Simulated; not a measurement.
# Sn2Rh4, r2SCAN0: a self-consistent calculation at fixed positions

Program: an electronic-structure code (development build), plane waves with its own PAW datasets. The cell is a known structure type with other elements put in, then strained and with its atoms displaced. It was generated, and needn't be a real material.

## Input

Lengths are in Å, energies in eV and positions fractional. Keys for the starting density, mixing and convergence are left out.

```yaml
crystal:
  lattice:
    - [4.320031, -0.020289, 0.004547]
    - [-2.177586, 3.789509, -0.008043]
    - [0.005733, -0.008398, 5.332956]
  atoms:
    - { symbol: Sn, position: [0.339862, 0.666021, 0.246167] }
    - { symbol: Sn, position: [0.661523, 0.328434, 0.750421] }
    - { symbol: Rh, position: [0.32838, 0.665525, 0.750934] }
    - { symbol: Rh, position: [0.659868, 0.332649, 0.248253] }
    - { symbol: Rh, position: [0.001605, 0.005238, 0.999673] }
    - { symbol: Rh, position: [0.995551, 0.002064, 0.500996] }
kpoints:
  mp_grid: { grid: [3, 3, 2], shift: [0, 0, 0] }
magnetization:
  spin_polarized: false
scf:
  occupations: { method: fermi_dirac }
hamiltonian:
  pseudopotentials: { kind: paw }
  xc: r2scan0
basis:
  ecutwfc: 500
```

## Result

The hybrid ran on the mesh above. Its free energy and density were then corrected to a 5×5×4 mesh, by adding the change that an r2SCAN run showed between the two meshes.

- Free energy: -37734.1135 eV per cell, -6289.0189 eV per atom (its zero depends on the PAW datasets)
- Valence electrons: 96
- k-points at the start of the run: 10
- Spin: not polarised

Electrons near each atom are the smooth valence density's integral over a sphere (radii in Å: Sn 1.40, Rh 1.40). The spheres may overlap, only waves up to 11 Å⁻¹ are summed, and the values aren't ionic charges.

| Atom | Electrons |
|---|---|
| Sn 1 | 12.68 |
| Sn 2 | 12.68 |
| Rh 3 | 16.74 |
| Rh 4 | 16.74 |
| Rh 5 | 16.48 |
| Rh 6 | 16.45 |

Long-wave Fourier components of the smooth valence density, as the integral over the cell of the density times exp(-iG·r), in electrons:

| h k l | d, Å | Re | Im |
|---|---|---|---|
| 0 0 1 | 5.333 | 0.55 | 0.12 |
| 0 1 0 | 3.779 | 3.15 | -0.82 |
| 1 -1 0 | 3.766 | 3.50 | 0.62 |
| 1 0 0 | 3.736 | 2.20 | -0.20 |
| 0 1 -1 | 3.088 | 4.35 | -0.35 |
| 1 -1 1 | 3.081 | -4.74 | -0.93 |
| 0 1 1 | 3.079 | -4.75 | 0.12 |
| 1 -1 -1 | 3.071 | 4.36 | 0.74 |
| 1 0 1 | 3.060 | 4.66 | 0.33 |
| 1 0 -1 | 3.059 | -5.08 | -1.38 |
| 0 0 2 | 2.667 | -14.7 | -0.49 |
| 1 -2 0 | 2.185 | 42.0 | 0.77 |
| 0 1 -2 | 2.182 | 28.5 | -0.30 |
| 1 -1 2 | 2.180 | 28.3 | 0.68 |

This state isn't known to be the ground state.
